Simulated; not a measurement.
# HS2Cr, a composed functional: a self-consistent calculation at fixed positions

Program: an electronic-structure code (development build), plane waves with its own PAW datasets. The cell is a known structure type with other elements put in, then strained and with its atoms displaced. It was generated, and needn't be a real material.

## Input

Lengths are in Å, energies in eV and positions fractional. Keys for the starting density, mixing and convergence are left out.

```yaml
crystal:
  lattice:
    - [3.225303, -0.016325, -0.086661]
    - [-1.626789, 2.726339, 0.042884]
    - [-1.796335, 0.913153, 6.492999]
  atoms:
    - { symbol: H, position: [0.168076, 0.819773, 0.506429] }
    - { symbol: S, position: [0.381545, 0.628678, 0.167232] }
    - { symbol: Cr, position: [0.962722, 0.005287, 0.000654], spin: 3.0 }
    - { symbol: S, position: [0.593148, 0.411481, 0.825539] }
kpoints:
  mp_grid: { grid: [7, 7, 3], shift: [0, 0, 0] }
magnetization:
  spin_polarized: true
scf:
  occupations: { method: fermi_dirac }
hamiltonian:
  pseudopotentials: { kind: paw }
  xc:
    exchange: hjs_pbesol
    correlation: pbesol
    exx: { coeff: 0.311, omega: 0.19 }
basis:
  ecutwfc: 420
```

## Result

- Free energy: -5155.6863 eV per cell, -1288.9216 eV per atom (its zero depends on the PAW datasets)
- Energy extrapolated to zero smearing: -5155.6668 eV per cell
- Valence electrons: 27
- k-points at the start of the run: 74
- Spin: collinear
- Total spin moment of the cell: about 1.8 μB

Electrons near each atom are the smooth valence density's integral over a sphere (radii in Å: H 0.66, S 1.32, Cr 1.40). The spheres may overlap, only waves up to 11 Å⁻¹ are summed, and the values aren't ionic charges. The spin moments are the program's own, from other spheres that don't overlap.

| Atom | Electrons | Spin moment, μB |
|---|---|---|
| H 1 | 0.44 | -0.68 |
| S 2 | 5.78 | -0.04 |
| Cr 3 | 14.93 | 2.21 |
| S 4 | 5.71 | -0.06 |

Long-wave Fourier components of the smooth valence density, as its integral over the cell times exp(-iG·r), in electrons:

| h k l | d, Å | Re | Im |
|---|---|---|---|
| 0 0 1 | 6.443 | 16.5 | 0.09 |
| 0 0 2 | 3.221 | 7.39 | -0.29 |
| 1 -1 -1 | 2.774 | 5.54 | 2.24 |
| 1 0 0 | 2.713 | 5.39 | 1.33 |
| 0 1 0 | 2.692 | 5.66 | 0.60 |
| 1 0 -1 | 2.687 | 8.90 | 2.54 |
| 1 -1 0 | 2.643 | 8.87 | 2.08 |
| 0 1 1 | 2.616 | 9.01 | -0.81 |
| 1 -1 -2 | 2.463 | 4.36 | 1.31 |
| 0 1 -1 | 2.370 | 4.80 | -0.19 |
| 1 0 1 | 2.349 | 4.57 | 1.89 |
| 1 0 -2 | 2.297 | 10.3 | 1.59 |
| 0 1 2 | 2.223 | 9.91 | -0.16 |
| 1 -1 1 | 2.211 | 9.60 | 2.74 |

A later search on this cell and these settings reached a state 19 meV per atom lower, so the state above isn't the ground state.
